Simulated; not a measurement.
# Sr2Te2, PBE: a self-consistent calculation at fixed positions

Program: an electronic-structure code (development build), plane waves with its own PAW datasets. The cell is strained, with displaced atoms. It was generated, and needn't be a real material.

## Input

Lengths are in Å, energies in eV and positions fractional. Keys for the starting density, mixing and convergence are left out.

```yaml
crystal:
  lattice:
    - [-6.406204, 3.202886, 3.193365]
    - [3.202635, 0.001878, 3.190555]
    - [3.202292, 3.199045, 0.002221]
  atoms:
    - { symbol: Sr, position: [0.008766, 0.004147, 0.011466] }
    - { symbol: Sr, position: [0.500649, 0.437785, 0.453888] }
    - { symbol: Te, position: [0.237506, 0.632325, 0.803967] }
    - { symbol: Te, position: [0.761835, 0.245052, 0.286503] }
kpoints:
  mp_grid: { grid: [3, 5, 5], shift: [0.0, 0.5, 0.5] }
magnetization:
  spin_polarized: false
scf:
  occupations: { method: fermi_dirac }
  lower_state_search: "off"
hamiltonian:
  pseudopotentials: { kind: paw }
  xc: pbe
basis:
  ecutwfc: 420
```

## Result

- Free energy: -21053.9151 eV per cell, -5263.4788 eV per atom (its zero depends on the PAW datasets)
- Energy extrapolated to zero smearing: -21053.9151 eV per cell
- Valence electrons: 52
- k-points at the start of the run: 38
- Spin: not polarised

Electrons near each atom are the smooth valence density's integral over a sphere (radii in Å: Sr 1.40, Te 1.40). The spheres may overlap, only waves up to 11 Å⁻¹ are summed, and the values aren't ionic charges.

| Atom | Electrons |
|---|---|
| Sr 1 | 8.16 |
| Sr 2 | 8.12 |
| Te 3 | 14.36 |
| Te 4 | 14.31 |

Long-wave Fourier components of the smooth valence density, as its integral over the cell times exp(-iG·r), in electrons:

| h k l | d, Å | Re | Im |
|---|---|---|---|
| 1 0 0 | 7.389 | 2.23 | -0.41 |
| 1 -1 -1 | 3.861 | 6.43 | 3.54 |
| 0 0 1 | 3.856 | 1.47 | -2.48 |
| 0 1 0 | 3.849 | -6.94 | -5.42 |
| 2 0 0 | 3.695 | -10.6 | -0.77 |
| 0 1 1 | 3.694 | -11.0 | 0.92 |
| 1 -1 0 | 3.691 | -8.82 | 5.65 |
| 1 0 -1 | 3.690 | -9.94 | -7.82 |
| 2 -1 -1 | 3.203 | 28.5 | -5.10 |
| 1 0 1 | 3.200 | 28.9 | -4.83 |
| 1 1 0 | 3.191 | 26.3 | 8.35 |
| 2 -1 0 | 2.937 | 3.84 | 0.01 |
| 1 1 1 | 2.934 | -5.80 | -4.25 |
| 2 0 -1 | 2.933 | -3.45 | 0.09 |

This state isn't known to be the ground state.
